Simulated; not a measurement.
# Rb2As6P4, r2SCAN with spin-orbit coupling: a self-consistent calculation at fixed positions

Program: an electronic-structure code (development build), plane waves with its own PAW datasets. The cell is a known structure type with other elements put in, at an estimated volume. It was generated, and needn't be a real material.

## Input

Lengths are in Å, energies in eV and positions fractional. Keys for the starting density, mixing and convergence are left out.

```yaml
crystal:
  lattice:
    - [0.0, 4.13801, 0.0]
    - [7.776749, -2.069005, 0.0]
    - [3.322493, 0.0, -8.129367]
  atoms:
    - { symbol: Rb, position: [0.1354, 0.2708, 0.9574] }
    - { symbol: Rb, position: [0.8646, 0.7292, 0.0426] }
    - { symbol: As, position: [0.5942, 0.1884, 0.3623] }
    - { symbol: As, position: [0.4058, 0.8116, 0.6377] }
    - { symbol: As, position: [0.689, 0.378, 0.5705] }
    - { symbol: As, position: [0.311, 0.622, 0.4295] }
    - { symbol: As, position: [0.0609, 0.1218, 0.5968] }
    - { symbol: As, position: [0.9391, 0.8782, 0.4032] }
    - { symbol: P, position: [0.477, 0.954, 0.2485] }
    - { symbol: P, position: [0.523, 0.046, 0.7515] }
    - { symbol: P, position: [0.1921, 0.3842, 0.3247] }
    - { symbol: P, position: [0.8079, 0.6158, 0.6753] }
kpoints:
  mp_grid: { grid: [5, 3, 3], shift: [0.5, 0.0, 0.0] }
magnetization:
  noncollinear: true
  spin_orbit: true
scf:
  occupations: { method: gaussian, width: 0.0103 }
hamiltonian:
  pseudopotentials: { kind: paw_fr }
  xc: r2scan
basis:
  ecutwfc: 500
```

## Result

- Free energy: -38747.8589 eV per cell, -3228.9882 eV per atom (its zero depends on the PAW datasets)
- Energy extrapolated to zero smearing: -38747.8587 eV per cell
- Valence electrons: 128
- k-points at the start of the run: 23
- Spin: spinor wavefunctions, with every site's spin moment under 0.01 μB

Electrons near each atom are the smooth valence density's integral over a sphere (radii in Å: Rb 1.40, As 1.40, P 1.39). The spheres may overlap, only waves up to 11 Å⁻¹ are summed, and the values aren't ionic charges.

| Atom | Electrons |
|---|---|
| Rb 1 | 7.47 |
| Rb 2 | 7.47 |
| As 3 | 14.20 |
| As 4 | 14.20 |
| As 5 | 14.20 |
| As 6 | 14.20 |
| As 7 | 14.21 |
| As 8 | 14.21 |
| P 9 | 4.68 |
| P 10 | 4.68 |
| P 11 | 4.60 |
| P 12 | 4.60 |

Long-wave Fourier components of the smooth valence density, as its integral over the cell times exp(-iG·r), in electrons:

| h k l | d, Å | Re | Im |
|---|---|---|---|
| 0 0 1 | 8.129 | -55.3 | 0.00 |
| 0 1 0 | 7.199 | 10.3 | 0.00 |
| 0 1 1 | 6.820 | -3.01 | 0.00 |
| 0 1 -1 | 4.595 | -4.72 | 0.00 |
| 0 1 2 | 4.305 | -8.12 | 0.00 |
| 0 0 2 | 4.065 | 19.8 | 0.00 |
| 1 0 0 | 3.977 | -2.79 | 0.00 |
| 1 -1 0 | 3.977 | -2.82 | 0.00 |
| 0 2 1 | 3.879 | -3.11 | 0.00 |
| 1 0 1 | 3.730 | 10.8 | 0.00 |
| 1 -1 -1 | 3.730 | 10.9 | 0.00 |
| 0 2 0 | 3.599 | -19.2 | 0.00 |
| 1 0 -1 | 3.434 | 5.15 | 0.00 |
| 1 -1 1 | 3.434 | 5.15 | 0.00 |

This state isn't known to be the ground state.
